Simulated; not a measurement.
# BaYRu2O5, r2SCAN: a self-consistent calculation at fixed positions

Program: an electronic-structure code (development build), plane waves with its own PAW datasets. The cell is a known structure type with other elements put in, at an estimated volume. It was generated, and needn't be a real material.

## Input

Lengths are in Å, energies in eV and positions fractional. Keys for the starting density, mixing and convergence are left out.

```yaml
crystal:
  lattice:
    - [3.8979788, 0.0, 0.0]
    - [0.0, 3.8979788, 0.0]
    - [0.0, 0.0, 7.5134486]
  atoms:
    - { symbol: Ba, position: [0.0, 0.0, 0.0] }
    - { symbol: "Y", position: [0.0, 0.0, 0.5] }
    - { symbol: Ru, position: [0.5, 0.5, 0.2593] }
    - { symbol: Ru, position: [0.5, 0.5, 0.7407] }
    - { symbol: O, position: [0.5, 0.5, 0.0] }
    - { symbol: O, position: [0.0, 0.5, 0.3122] }
    - { symbol: O, position: [0.5, 0.0, 0.3122] }
    - { symbol: O, position: [0.0, 0.5, 0.6878] }
    - { symbol: O, position: [0.5, 0.0, 0.6878] }
kpoints:
  mp_grid: { grid: [5, 5, 3], shift: [0.5, 0.5, 0.5] }
magnetization:
  spin_polarized: false
scf:
  occupations: { method: cold, width: 0.0255 }
  lower_state_search: "off"
hamiltonian:
  pseudopotentials: { kind: paw }
  xc: r2scan
basis:
  ecutwfc: 500
```

## Result

- Free energy: -24452.9852 eV per cell, -2716.9984 eV per atom (its zero depends on the PAW datasets)
- Energy extrapolated to zero smearing: -24452.9847 eV per cell
- Valence electrons: 83
- k-points at the start of the run: 12
- Spin: not polarised

Electrons near each atom are the smooth valence density's integral over a sphere (radii in Å: Ba 1.40, Y 1.40, Ru 1.40, O 0.95). The spheres may overlap, only waves up to 11 Å⁻¹ are summed, and the values aren't ionic charges.

| Atom | Electrons |
|---|---|
| Ba 1 | 7.41 |
| Y 2 | 8.89 |
| Ru 3 | 15.79 |
| Ru 4 | 15.79 |
| O 5 | 5.78 |
| O 6 | 5.79 |
| O 7 | 5.79 |
| O 8 | 5.79 |
| O 9 | 5.79 |

Long-wave Fourier components of the smooth valence density, as its integral over the cell times exp(-iG·r), in electrons:

| h k l | d, Å | Re | Im |
|---|---|---|---|
| 0 0 1 | 7.513 | -6.02 | 0.00 |
| 0 1 0 | 3.898 | -16.5 | 0.00 |
| 1 0 0 | 3.898 | -16.5 | 0.00 |
| 0 0 2 | 3.757 | -20.4 | 0.00 |
| 0 1 1 | 3.460 | -5.37 | 0.00 |
| 0 1 -1 | 3.460 | -5.37 | 0.00 |
| 1 0 1 | 3.460 | -5.37 | 0.00 |
| 1 0 -1 | 3.460 | -5.37 | 0.00 |
| 1 1 0 | 2.756 | 12.6 | 0.00 |
| 1 -1 0 | 2.756 | 12.6 | 0.00 |
| 0 1 2 | 2.705 | 20.5 | 0.00 |
| 0 1 -2 | 2.705 | 20.5 | 0.00 |
| 1 0 2 | 2.705 | 20.5 | 0.00 |
| 1 0 -2 | 2.705 | 20.5 | 0.00 |

This state isn't known to be the ground state.
